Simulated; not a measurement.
# F6Rb2Hf, a composed functional: a self-consistent calculation at fixed positions

Program: an electronic-structure code (development build), plane waves with its own PAW datasets. The cell is a known structure type with other elements put in, at an estimated volume. It was generated, and needn't be a real material.

## Input

Lengths are in Å, energies in eV and positions fractional. Keys for the starting density, mixing and convergence are left out.

```yaml
crystal:
  lattice:
    - [6.146764, 0.0, 0.0]
    - [-3.073382, 5.323257, 0.0]
    - [0.0, 0.0, 4.809643]
  atoms:
    - { symbol: F, position: [0.167, 0.833, 0.206] }
    - { symbol: F, position: [0.167, 0.334, 0.206] }
    - { symbol: F, position: [0.666, 0.833, 0.206] }
    - { symbol: F, position: [0.833, 0.167, 0.794] }
    - { symbol: F, position: [0.334, 0.167, 0.794] }
    - { symbol: F, position: [0.833, 0.666, 0.794] }
    - { symbol: Rb, position: [0.3333, 0.6667, 0.691] }
    - { symbol: Rb, position: [0.6667, 0.3333, 0.309] }
    - { symbol: Hf, position: [0.0, 0.0, 0.0] }
kpoints:
  mp_grid: { grid: [2, 2, 3], shift: [0, 0, 0] }
magnetization:
  spin_polarized: false
scf:
  occupations: { method: fermi_dirac }
hamiltonian:
  pseudopotentials: { kind: paw }
  xc: { preset: r2scan0, exx: 0.158 }
basis:
  ecutwfc: 500
```

## Result

The hybrid ran on the mesh above. Its free energy and density were then corrected to a 4×4×4 mesh, by adding the change that an r2SCAN run showed between the two meshes.

- Free energy: -27158.4103 eV per cell, -3017.6011 eV per atom (its zero depends on the PAW datasets)
- Valence electrons: 86
- k-points at the start of the run: 6
- Spin: not polarised

Electrons near each atom are the smooth valence density's integral over a sphere (radii in Å: F 0.96, Rb 1.40, Hf 1.40). The spheres may overlap, only waves up to 11 Å⁻¹ are summed, and the values aren't ionic charges.

| Atom | Electrons |
|---|---|
| F 1 | 6.77 |
| F 2 | 6.77 |
| F 3 | 6.77 |
| F 4 | 6.77 |
| F 5 | 6.77 |
| F 6 | 6.77 |
| Rb 7 | 7.45 |
| Rb 8 | 7.45 |
| Hf 9 | 24.25 |

Long-wave Fourier components of the smooth valence density, as its integral over the cell times exp(-iG·r), in electrons:

| h k l | d, Å | Re | Im |
|---|---|---|---|
| 0 1 0 | 5.323 | 21.7 | 0.00 |
| 1 0 0 | 5.323 | 21.7 | 0.00 |
| 1 -1 0 | 5.323 | 21.7 | 0.00 |
| 0 0 1 | 4.810 | 27.4 | 0.00 |
| 0 1 1 | 3.569 | 24.3 | 0.00 |
| 0 1 -1 | 3.569 | 20.6 | 0.00 |
| 1 0 1 | 3.569 | 20.6 | 0.00 |
| 1 0 -1 | 3.569 | 24.3 | 0.00 |
| 1 -1 1 | 3.569 | 24.3 | 0.00 |
| 1 -1 -1 | 3.569 | 20.6 | 0.00 |
| 1 1 0 | 3.073 | 14.8 | 0.00 |
| 1 -2 0 | 3.073 | 14.8 | 0.00 |
| 2 -1 0 | 3.073 | 14.8 | 0.00 |
| 0 2 0 | 2.662 | -3.15 | 0.00 |

This state isn't known to be the ground state.
